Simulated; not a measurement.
# Sn2Se8Cu4Ba2, PBE: a self-consistent calculation at fixed positions

Program: an electronic-structure code (development build), plane waves with its own PAW datasets. The cell matches entry 7228408 of the Crystallography Open Database, at 0.975 times its volume per atom.

## Input

Lengths are in Å, energies in eV and positions fractional. Keys for the starting density, mixing and convergence are left out.

```yaml
crystal:
  lattice:
    - [-11.007064, 0.0, 0.0]
    - [0.0, -5.54716, 3.335534]
    - [0.0, 5.54716, 3.335534]
  atoms:
    - { symbol: Sn, position: [0.75, 0.43886, 0.73406] }
    - { symbol: Sn, position: [0.25, 0.73406, 0.43886] }
    - { symbol: Se, position: [0.75, 0.10935, 0.32845] }
    - { symbol: Se, position: [0.25, 0.32845, 0.10935] }
    - { symbol: Se, position: [0.75, 0.80437, 0.68683] }
    - { symbol: Se, position: [0.25, 0.68683, 0.80437] }
    - { symbol: Se, position: [0.92831, 0.48902, 0.99398] }
    - { symbol: Se, position: [0.07169, 0.99398, 0.48902] }
    - { symbol: Se, position: [0.57169, 0.48902, 0.99398] }
    - { symbol: Se, position: [0.42831, 0.99398, 0.48902] }
    - { symbol: Cu, position: [0.87149, 0.80095, 0.37145] }
    - { symbol: Cu, position: [0.12851, 0.37145, 0.80095] }
    - { symbol: Cu, position: [0.62851, 0.80095, 0.37145] }
    - { symbol: Cu, position: [0.37149, 0.37145, 0.80095] }
    - { symbol: Ba, position: [0.0, 0.99921, 0.99921] }
    - { symbol: Ba, position: [0.5, 0.99921, 0.99921] }
kpoints:
  mp_grid: { grid: [2, 3, 3], shift: [0.5, 0.0, 0.0] }
magnetization:
  spin_polarized: false
scf:
  occupations: { method: fermi_dirac }
  lower_state_search: "off"
hamiltonian:
  pseudopotentials: { kind: paw }
  xc: pbe
basis:
  ecutwfc: 420
```

## Result

- Free energy: -94212.3526 eV per cell, -5888.2720 eV per atom (its zero depends on the PAW datasets)
- Energy extrapolated to zero smearing: -94212.3508 eV per cell
- Valence electrons: 252
- k-points at the start of the run: 4
- Spin: not polarised

Electrons near each atom are the smooth valence density's integral over a sphere (radii in Å: Sn 1.40, Se 1.40, Cu 1.40, Ba 1.40). The spheres may overlap, only waves up to 11 Å⁻¹ are summed, and the values aren't ionic charges.

| Atom | Electrons |
|---|---|
| Sn 1 | 12.41 |
| Sn 2 | 12.41 |
| Se 3 | 15.13 |
| Se 4 | 15.13 |
| Se 5 | 15.19 |
| Se 6 | 15.19 |
| Se 7 | 15.18 |
| Se 8 | 15.18 |
| Se 9 | 15.18 |
| Se 10 | 15.18 |
| Cu 11 | 18.62 |
| Cu 12 | 18.62 |
| Cu 13 | 18.62 |
| Cu 14 | 18.62 |
| Ba 15 | 7.35 |
| Ba 16 | 7.35 |

Long-wave Fourier components of the smooth valence density, as its integral over the cell times exp(-iG·r), in electrons:

| h k l | d, Å | Re | Im |
|---|---|---|---|
| 0 0 1 | 5.717 | -7.36 | 19.3 |
| 0 1 0 | 5.717 | -7.36 | 19.3 |
| 0 1 -1 | 5.547 | -85.7 | 0.00 |
| 2 0 0 | 5.503 | -33.7 | 0.00 |
| 1 0 1 | 5.074 | 28.6 | -18.8 |
| 1 0 -1 | 5.074 | -28.6 | -18.8 |
| 1 1 0 | 5.074 | -28.6 | 18.8 |
| 1 -1 0 | 5.074 | 28.6 | 18.8 |
| 1 1 -1 | 4.954 | -7.62 | 0.00 |
| 1 -1 1 | 4.954 | 7.62 | 0.00 |
| 2 0 1 | 3.965 | 17.9 | -11.2 |
| 2 0 -1 | 3.965 | 17.9 | 11.2 |
| 2 1 0 | 3.965 | 17.9 | -11.2 |
| 2 -1 0 | 3.965 | 17.9 | 11.2 |

This state isn't known to be the ground state.
